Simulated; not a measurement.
# In2Fe2O6, PBE +U: a self-consistent calculation at fixed positions

Program: an electronic-structure code (development build), plane waves with its own PAW datasets. The cell is strained, with displaced atoms. It was generated, and needn't be a real material.

## Input

Lengths are in Å, energies in eV and positions fractional. Keys for the starting density, mixing and convergence are left out.

```yaml
crystal:
  lattice:
    - [3.213117, 0.026835, -0.005116]
    - [-1.583319, 2.663706, -0.008341]
    - [-0.01872, -0.046055, 12.046197]
  atoms:
    - { symbol: In, position: [0.972208, 0.988277, 0.004812] }
    - { symbol: In, position: [0.995982, 0.969758, 0.500066] }
    - { symbol: Fe, position: [0.639968, 0.348883, 0.263775], spin: 4.0 }
    - { symbol: Fe, position: [0.292833, 0.674572, 0.757673], spin: -4.0 }
    - { symbol: O, position: [0.667849, 0.358386, 0.082608] }
    - { symbol: O, position: [0.292157, 0.650994, 0.596588] }
    - { symbol: O, position: [0.772852, 0.395987, 0.412107] }
    - { symbol: O, position: [0.425465, 0.730821, 0.915056] }
    - { symbol: O, position: [0.031181, 0.002222, 0.263208] }
    - { symbol: O, position: [0.973423, 0.088175, 0.751278] }
kpoints:
  mp_grid: { grid: [6, 7, 2], shift: [0.5, 0.0, 0.5] }
magnetization:
  spin_polarized: true
scf:
  occupations: { method: fermi_dirac, width: 0.0956 }
hamiltonian:
  pseudopotentials: { kind: paw }
  xc: pbe
  hubbard:
    projectors: all-electron-ortho-atomic
    sites:
      - { species: Fe, l: d, u_eff: 6.21 }
      - { species: O, l: p, u_eff: 2.02 }
basis:
  ecutwfc: 420
```

## Result

- Free energy: -23544.6861 eV per cell, -2354.4686 eV per atom (its zero depends on the PAW datasets)
- Energy extrapolated to zero smearing: -23544.6796 eV per cell
- Valence electrons: 94
- k-points at the start of the run: 42
- Spin: collinear
- Total spin moment of the cell: about 0.0 μB

Electrons near each atom are the smooth valence density's integral over a sphere (radii in Å: In 1.40, Fe 1.40, O 0.95). The spheres may overlap, only waves up to 11 Å⁻¹ are summed, and the values aren't ionic charges. The spin moments are the program's own, from other spheres that don't overlap.

| Atom | Electrons | Spin moment, μB |
|---|---|---|
| In 1 | 12.31 | 0.00 |
| In 2 | 12.10 | 0.00 |
| Fe 3 | 16.97 | 3.64 |
| Fe 4 | 17.19 | -3.44 |
| O 5 | 5.86 | 0.07 |
| O 6 | 5.81 | -0.06 |
| O 7 | 5.95 | 0.11 |
| O 8 | 5.89 | -0.09 |
| O 9 | 6.00 | 0.29 |
| O 10 | 6.07 | -0.29 |

Long-wave Fourier components of the smooth valence density, as its integral over the cell times exp(-iG·r), in electrons:

| h k l | d, Å | Re | Im |
|---|---|---|---|
| 0 0 1 | 12.046 | -0.67 | 0.06 |
| 0 0 2 | 6.023 | -7.39 | 3.97 |
| 0 0 3 | 4.015 | 4.20 | -1.40 |
| 0 0 4 | 3.011 | 34.4 | -7.93 |
| 1 0 0 | 2.776 | 6.46 | 1.09 |
| 1 -1 0 | 2.734 | 1.98 | -1.08 |
| 1 0 -1 | 2.709 | -28.7 | -0.61 |
| 1 0 1 | 2.701 | 19.3 | 3.05 |
| 0 1 0 | 2.677 | 1.60 | 1.97 |
| 1 -1 1 | 2.667 | -26.2 | -3.16 |
| 1 -1 -1 | 2.666 | 29.8 | 9.02 |
| 0 1 -1 | 2.617 | 24.4 | -1.37 |
| 0 1 1 | 2.609 | -20.0 | 2.39 |
| 1 0 -2 | 2.527 | 13.7 | 5.71 |

This state isn't known to be the ground state.
